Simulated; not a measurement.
# PdMn, HSE06: a self-consistent calculation at fixed positions

Program: an electronic-structure code (development build), plane waves with its own PAW datasets. The cell is a crystal's, with a point defect. It was generated, and needn't be a real material.

## Input

Lengths are in Å, energies in eV and positions fractional. Keys for the starting density, mixing and convergence are left out.

```yaml
crystal:
  lattice:
    - [3.066563, -0.033095, -0.031102]
    - [-0.033095, 3.081346, 0.078735]
    - [-0.031102, 0.078735, 3.093698]
  atoms:
    - { symbol: Pd, position: [0.483506, 0.502999, 0.495755], spin: 1.0 }
    - { symbol: Mn, position: [0.985553, 0.017359, 0.983857], spin: -4.5 }
kpoints:
  mp_grid: { grid: [4, 4, 4], shift: [0, 0, 0] }
magnetization:
  spin_polarized: true
scf:
  occupations: { method: fermi_dirac, width: 0.058 }
hamiltonian:
  pseudopotentials: { kind: paw }
  xc: hse06
basis:
  ecutwfc: 420
```

## Result

The hybrid ran on the mesh above. Its free energy and density were then corrected to a 6×6×6 mesh, by adding the change that a PBE run showed between the two meshes.

- Free energy: -10874.5457 eV per cell, -5437.2729 eV per atom (its zero depends on the PAW datasets)
- Valence electrons: 33
- k-points at the start of the run: 36
- Spin: collinear
- Total spin moment of the cell: about -5.2 μB

Electrons near each atom are the smooth valence density's integral over a sphere (radii in Å: Pd 1.40, Mn 1.40). The spheres may overlap, only waves up to 11 Å⁻¹ are summed, and the values aren't ionic charges. The spin moments are the program's own, from other spheres that don't overlap.

| Atom | Electrons | Spin moment, μB |
|---|---|---|
| Pd 1 | 17.52 | -0.40 |
| Mn 2 | 14.26 | -4.28 |

Long-wave Fourier components of the smooth valence density, as its integral over the cell times exp(-iG·r), in electrons:

| h k l | d, Å | Re | Im |
|---|---|---|---|
| 0 0 1 | 3.090 | -1.48 | 0.75 |
| 0 1 0 | 3.078 | -1.51 | -0.93 |
| 1 0 0 | 3.066 | -1.42 | -0.28 |
| 0 1 1 | 2.238 | 16.9 | 0.00 |
| 1 0 -1 | 2.198 | 16.6 | 0.56 |
| 1 -1 0 | 2.195 | 16.4 | 2.66 |
| 1 0 1 | 2.156 | 16.1 | 2.61 |
| 1 1 0 | 2.150 | 16.2 | 0.55 |
| 0 1 -1 | 2.127 | 15.9 | -2.03 |
| 1 -1 -1 | 1.833 | 0.47 | 0.06 |
| 1 1 1 | 1.783 | 0.58 | -0.12 |
| 1 -1 1 | 1.749 | 0.41 | 1.06 |
| 1 1 -1 | 1.747 | 0.60 | -1.12 |
| 0 0 2 | 1.545 | 9.87 | 1.35 |

This state isn't known to be the ground state.
